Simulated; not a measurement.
# AlAs, r2SCAN: a self-consistent calculation at fixed positions

Program: an electronic-structure code (development build), plane waves with its own PAW datasets. The cell matches entry 1540257 of the Crystallography Open Database, at 0.987 times its volume per atom.

## Input

Lengths are in Å, energies in eV and positions fractional. Keys for the starting density, mixing and convergence are left out.

```yaml
crystal:
  lattice:
    - [0.0, 2.81764, 2.81764]
    - [2.81764, 0.0, 2.81764]
    - [2.81764, 2.81764, 0.0]
  atoms:
    - { symbol: Al, position: [0.0, 0.0, 0.0] }
    - { symbol: As, position: [0.25, 0.25, 0.25] }
kpoints:
  mp_grid: { grid: [6, 6, 6], shift: [0.0, 0.0, 0.0] }
magnetization:
  spin_polarized: false
scf:
  occupations: { method: cold, width: 0.0296 }
  lower_state_search: "off"
hamiltonian:
  pseudopotentials: { kind: paw }
  xc: r2scan
basis:
  ecutwfc: 500
```

## Result

- Free energy: -5406.2294 eV per cell, -2703.1147 eV per atom (its zero depends on the PAW datasets)
- Energy extrapolated to zero smearing: -5406.2294 eV per cell
- Valence electrons: 18
- k-points at the start of the run: 16
- Spin: not polarised

Electrons near each atom are the smooth valence density's integral over a sphere (radii in Å: Al 1.40, As 1.40). The spheres may overlap, only waves up to 11 Å⁻¹ are summed, and the values aren't ionic charges.

| Atom | Electrons |
|---|---|
| Al 1 | 2.22 |
| As 2 | 14.38 |

Long-wave Fourier components of the smooth valence density, as its integral over the cell times exp(-iG·r), in electrons:

| h k l | d, Å | Re | Im |
|---|---|---|---|
| 0 0 1 | 3.253 | 0.64 | -10.7 |
| 0 1 0 | 3.253 | 0.64 | -10.7 |
| 1 0 0 | 3.253 | 0.64 | -10.7 |
| 1 1 1 | 3.253 | 0.64 | 10.7 |
| 0 1 1 | 2.818 | -9.34 | 0.00 |
| 1 0 1 | 2.818 | -9.34 | 0.00 |
| 1 1 0 | 2.818 | -9.34 | 0.00 |
| 0 1 -1 | 1.992 | 6.97 | 0.00 |
| 1 0 -1 | 1.992 | 6.97 | 0.00 |
| 1 1 2 | 1.992 | 6.97 | 0.00 |
| 1 2 1 | 1.992 | 6.97 | 0.00 |
| 1 -1 0 | 1.992 | 6.97 | 0.00 |
| 2 1 1 | 1.992 | 6.97 | 0.00 |
| 0 1 2 | 1.699 | -0.20 | 5.85 |

This state isn't known to be the ground state.
